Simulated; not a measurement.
# As2, RPBE with spin-orbit coupling: a self-consistent calculation at fixed positions

Program: an electronic-structure code (development build), plane waves with its own PAW datasets. The cell matches entry 9009652 of the Crystallography Open Database, at 1.000 times its volume per atom.

## Input

Lengths are in Å, energies in eV and positions fractional. Keys for the starting density, mixing and convergence are left out.

```yaml
crystal:
  lattice:
    - [1.880151, 3.256516, 0.0]
    - [-1.880151, 3.256516, 0.0]
    - [0.0, -2.17101, 3.5163]
  atoms:
    - { symbol: As, position: [0.22707, 0.22707, 0.68121] }
    - { symbol: As, position: [0.77293, 0.77293, 0.31879] }
kpoints:
  mp_grid: { grid: [6, 6, 5], shift: [0.5, 0.5, 0.0] }
magnetization:
  noncollinear: true
  spin_orbit: true
scf:
  occupations: { method: fermi_dirac }
hamiltonian:
  pseudopotentials: { kind: paw_fr }
  xc: rpbe
basis:
  ecutwfc: 420
```

## Result

- Free energy: -9724.1553 eV per cell, -4862.0776 eV per atom (its zero depends on the PAW datasets)
- Energy extrapolated to zero smearing: -9724.1508 eV per cell
- Valence electrons: 30
- k-points at the start of the run: 54
- Spin: spinor wavefunctions, with every site's spin moment under 0.01 μB

Electrons near each atom are the smooth valence density's integral over a sphere (radii in Å: As 1.40). The spheres may overlap, only waves up to 11 Å⁻¹ are summed, and the values aren't ionic charges.

| Atom | Electrons |
|---|---|
| As 1 | 14.01 |
| As 2 | 14.01 |

Long-wave Fourier components of the smooth valence density, as its integral over the cell times exp(-iG·r), in electrons:

| h k l | d, Å | Re | Im |
|---|---|---|---|
| 0 0 1 | 3.516 | -9.16 | 0.00 |
| 0 1 0 | 3.112 | 2.94 | 0.00 |
| 1 1 -1 | 3.112 | 2.95 | 0.00 |
| 1 0 0 | 3.112 | 2.94 | 0.00 |
| 0 1 -1 | 2.771 | -18.2 | 0.00 |
| 1 0 -1 | 2.771 | -18.2 | 0.00 |
| 1 1 0 | 2.771 | -18.2 | 0.00 |
| 1 1 -2 | 2.050 | 12.3 | 0.00 |
| 0 1 1 | 2.050 | 12.3 | 0.00 |
| 1 0 1 | 2.050 | 12.3 | 0.00 |
| 1 2 -1 | 1.880 | 13.4 | 0.00 |
| 1 -1 0 | 1.880 | 13.4 | 0.00 |
| 2 1 -1 | 1.880 | 13.4 | 0.00 |
| 0 1 -2 | 1.771 | 8.22 | 0.00 |

This state isn't known to be the ground state.
